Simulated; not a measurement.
# BaIrGe3, a composed functional: a self-consistent calculation at fixed positions

Program: an electronic-structure code (development build), plane waves with its own PAW datasets. The cell is a known structure type with other elements put in, at an estimated volume. It was generated, and needn't be a real material.

## Input

Lengths are in Å, energies in eV and positions fractional. Keys for the starting density, mixing and convergence are left out.

```yaml
crystal:
  lattice:
    - [0.0, 4.54888, 0.0]
    - [4.54888, 0.0, 0.0]
    - [2.27444, 2.27444, -5.056754]
  atoms:
    - { symbol: Ba, position: [0.0, 0.0, 0.0] }
    - { symbol: Ir, position: [0.35808, 0.35808, 0.28384] }
    - { symbol: Ge, position: [0.60039, 0.60039, 0.79922] }
    - { symbol: Ge, position: [0.24971, 0.74971, 0.50058] }
    - { symbol: Ge, position: [0.74971, 0.24971, 0.50058] }
kpoints:
  mp_grid: { grid: [4, 4, 4], shift: [0.0, 0.0, 0.0] }
magnetization:
  spin_polarized: false
scf:
  occupations: { method: gaussian, width: 0.2131 }
  lower_state_search: "off"
hamiltonian:
  pseudopotentials: { kind: paw }
  xc:
    exchange: { pbe: { weight: 1.0, kappa: 0.904, mu: 0.2294 } }
    correlation: lyp
basis:
  ecutwfc: 420
```

## Result

- Free energy: -30801.0594 eV per cell, -6160.2119 eV per atom (its zero depends on the PAW datasets)
- Energy extrapolated to zero smearing: -30801.0431 eV per cell
- Valence electrons: 69
- k-points at the start of the run: 13
- Spin: not polarised

Electrons near each atom are the smooth valence density's integral over a sphere (radii in Å: Ba 1.40, Ir 1.40, Ge 1.40). The spheres may overlap, only waves up to 11 Å⁻¹ are summed, and the values aren't ionic charges.

| Atom | Electrons |
|---|---|
| Ba 1 | 7.37 |
| Ir 2 | 16.14 |
| Ge 3 | 13.10 |
| Ge 4 | 13.10 |
| Ge 5 | 13.10 |

Long-wave Fourier components of the smooth valence density, as its integral over the cell times exp(-iG·r), in electrons:

| h k l | d, Å | Re | Im |
|---|---|---|---|
| 0 0 1 | 5.057 | -16.7 | -2.15 |
| 0 1 0 | 4.149 | -11.7 | -3.31 |
| 0 1 1 | 4.149 | -11.7 | 3.31 |
| 1 0 0 | 4.149 | -11.7 | -3.31 |
| 1 0 1 | 4.149 | -11.7 | 3.31 |
| 1 1 1 | 3.216 | 4.40 | 0.00 |
| 1 -1 0 | 3.216 | 4.40 | 0.00 |
| 1 1 0 | 2.714 | 21.9 | 0.14 |
| 1 1 2 | 2.714 | 21.9 | -0.14 |
| 1 -1 1 | 2.714 | 21.9 | -0.14 |
| 1 -1 -1 | 2.714 | 21.9 | 0.14 |
| 0 1 2 | 2.708 | 13.7 | -4.64 |
| 0 1 -1 | 2.708 | 13.7 | 4.64 |
| 1 0 2 | 2.708 | 13.7 | -4.64 |

This state isn't known to be the ground state.
